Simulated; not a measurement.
# Br4Se4, r2SCAN: a self-consistent calculation at fixed positions

Program: an electronic-structure code (development build), plane waves with its own PAW datasets. The cell is a known structure type with other elements put in, at an estimated volume, with no exact symmetry. It was generated, and needn't be a real material.

## Input

Lengths are in Å, energies in eV and positions fractional. Keys for the starting density, mixing and convergence are left out.

```yaml
crystal:
  lattice:
    - [-14.25210245, -0.02992914, -0.1651978]
    - [0.0245849, -3.51996503, 2.73613274]
    - [0.03964528, 3.48882429, 2.69582944]
  atoms:
    - { symbol: Br, position: [0.848029, 0.944344, 0.047043] }
    - { symbol: Br, position: [0.169171, 0.057347, 0.93403] }
    - { symbol: Br, position: [0.668578, 0.400253, 0.59666] }
    - { symbol: Br, position: [0.338354, 0.578109, 0.474795] }
    - { symbol: Se, position: [0.959341, 0.200609, 0.41248] }
    - { symbol: Se, position: [0.046591, 0.404455, 0.183923] }
    - { symbol: Se, position: [0.543431, 0.674652, 0.923102] }
    - { symbol: Se, position: [0.451541, 0.875668, 0.662532] }
kpoints:
  mp_grid: { grid: [2, 4, 4], shift: [0.5, 0.5, 0.0] }
magnetization:
  spin_polarized: false
scf:
  occupations: { method: fermi_dirac }
  lower_state_search: "off"
hamiltonian:
  pseudopotentials: { kind: paw }
  xc: r2scan
basis:
  ecutwfc: 500
```

## Result

- Free energy: -33082.9228 eV per cell, -4135.3654 eV per atom (its zero depends on the PAW datasets)
- Energy extrapolated to zero smearing: -33082.9228 eV per cell
- Valence electrons: 92
- k-points at the start of the run: 16
- Spin: not polarised

Electrons near each atom are the smooth valence density's integral over a sphere (radii in Å: Br 1.40, Se 1.40). The spheres may overlap, only waves up to 11 Å⁻¹ are summed, and the values aren't ionic charges.

| Atom | Electrons |
|---|---|
| Br 1 | 6.08 |
| Br 2 | 6.03 |
| Br 3 | 6.01 |
| Br 4 | 6.30 |
| Se 5 | 15.48 |
| Se 6 | 15.42 |
| Se 7 | 15.19 |
| Se 8 | 15.53 |

Long-wave Fourier components of the smooth valence density, as its integral over the cell times exp(-iG·r), in electrons:

| h k l | d, Å | Re | Im |
|---|---|---|---|
| 1 0 0 | 14.249 | 0.43 | -1.24 |
| 2 0 0 | 7.125 | 38.7 | 0.52 |
| 3 0 0 | 4.750 | 0.99 | -0.91 |
| 0 1 0 | 4.317 | -2.57 | 0.39 |
| 0 0 1 | 4.269 | -0.70 | 0.84 |
| 1 -1 0 | 4.150 | -3.28 | 37.3 |
| 1 1 0 | 4.113 | 0.69 | -37.9 |
| 1 0 -1 | 4.113 | -1.63 | 35.4 |
| 1 0 1 | 4.066 | -2.03 | -32.8 |
| 2 -1 0 | 3.718 | 0.66 | 13.8 |
| 2 0 -1 | 3.696 | 0.48 | -14.2 |
| 2 1 0 | 3.666 | -6.05 | 15.9 |
| 2 0 1 | 3.628 | -1.98 | -19.5 |
| 4 0 0 | 3.562 | 12.0 | 1.22 |

This state isn't known to be the ground state.
